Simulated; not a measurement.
# Sr2Cu3Co2O2, LDA: a self-consistent calculation at fixed positions

Program: an electronic-structure code (development build), plane waves with its own PAW datasets. The cell is a known structure type with other elements put in, then strained and with its atoms displaced. It was generated, and needn't be a real material.

## Input

Lengths are in Å, energies in eV and positions fractional. Keys for the starting density, mixing and convergence are left out.

```yaml
crystal:
  lattice:
    - [-0.008842, 3.732516, 0.042168]
    - [3.695841, -0.008842, -0.046083]
    - [1.950582, 1.763852, -8.527083]
  atoms:
    - { symbol: Sr, position: [0.574427, 0.580277, 0.818759] }
    - { symbol: Sr, position: [0.412955, 0.401264, 0.175246] }
    - { symbol: Cu, position: [0.025061, 0.993434, 0.998034] }
    - { symbol: Co, position: [0.167104, 0.165948, 0.660861] }
    - { symbol: Co, position: [0.840999, 0.824451, 0.344399] }
    - { symbol: Cu, position: [0.235851, 0.760664, 0.500809] }
    - { symbol: Cu, position: [0.741682, 0.243983, 0.504219] }
    - { symbol: O, position: [0.997083, 0.495622, 0.006202] }
    - { symbol: O, position: [0.50153, 0.989418, 0.001746] }
kpoints:
  mp_grid: { grid: [5, 5, 2], shift: [0.0, 0.0, 0.5] }
magnetization:
  spin_polarized: false
scf:
  occupations: { method: cold, width: 0.0367 }
  lower_state_search: "off"
hamiltonian:
  pseudopotentials: { kind: paw }
  xc: lda
basis:
  ecutwfc: 420
```

## Result

- Free energy: -37789.4332 eV per cell, -4198.8259 eV per atom (its zero depends on the PAW datasets)
- Energy extrapolated to zero smearing: -37789.4340 eV per cell
- Valence electrons: 123
- k-points at the start of the run: 25
- Spin: not polarised

Electrons near each atom are the smooth valence density's integral over a sphere (radii in Å: Sr 1.40, Cu 1.40, Co 1.39, O 0.95). The spheres may overlap, only waves up to 11 Å⁻¹ are summed, and the values aren't ionic charges.

| Atom | Electrons |
|---|---|
| Sr 1 | 8.36 |
| Sr 2 | 8.39 |
| Cu 3 | 19.97 |
| Co 4 | 16.82 |
| Co 5 | 16.83 |
| Cu 6 | 19.04 |
| Cu 7 | 18.98 |
| O 8 | 5.77 |
| O 9 | 5.78 |

Long-wave Fourier components of the smooth valence density, as its integral over the cell times exp(-iG·r), in electrons:

| h k l | d, Å | Re | Im |
|---|---|---|---|
| 0 0 1 | 8.521 | -16.8 | 0.95 |
| 0 0 2 | 4.261 | 39.9 | -1.09 |
| 1 0 0 | 3.663 | 20.2 | -3.06 |
| 0 1 1 | 3.630 | 17.6 | 0.65 |
| 1 0 1 | 3.628 | 17.0 | -3.35 |
| 0 1 0 | 3.592 | 20.6 | 0.63 |
| 1 0 -1 | 3.152 | -11.0 | -2.03 |
| 0 1 2 | 3.133 | -9.07 | 1.56 |
| 1 0 2 | 3.087 | -8.17 | -0.39 |
| 0 1 -1 | 3.063 | -11.6 | -0.70 |
| 0 0 3 | 2.841 | 10.1 | -0.47 |
| 1 -1 0 | 2.631 | 9.34 | -6.11 |
| 1 1 1 | 2.620 | 9.32 | -2.11 |
| 1 0 -2 | 2.546 | 33.0 | -1.97 |

This state isn't known to be the ground state.
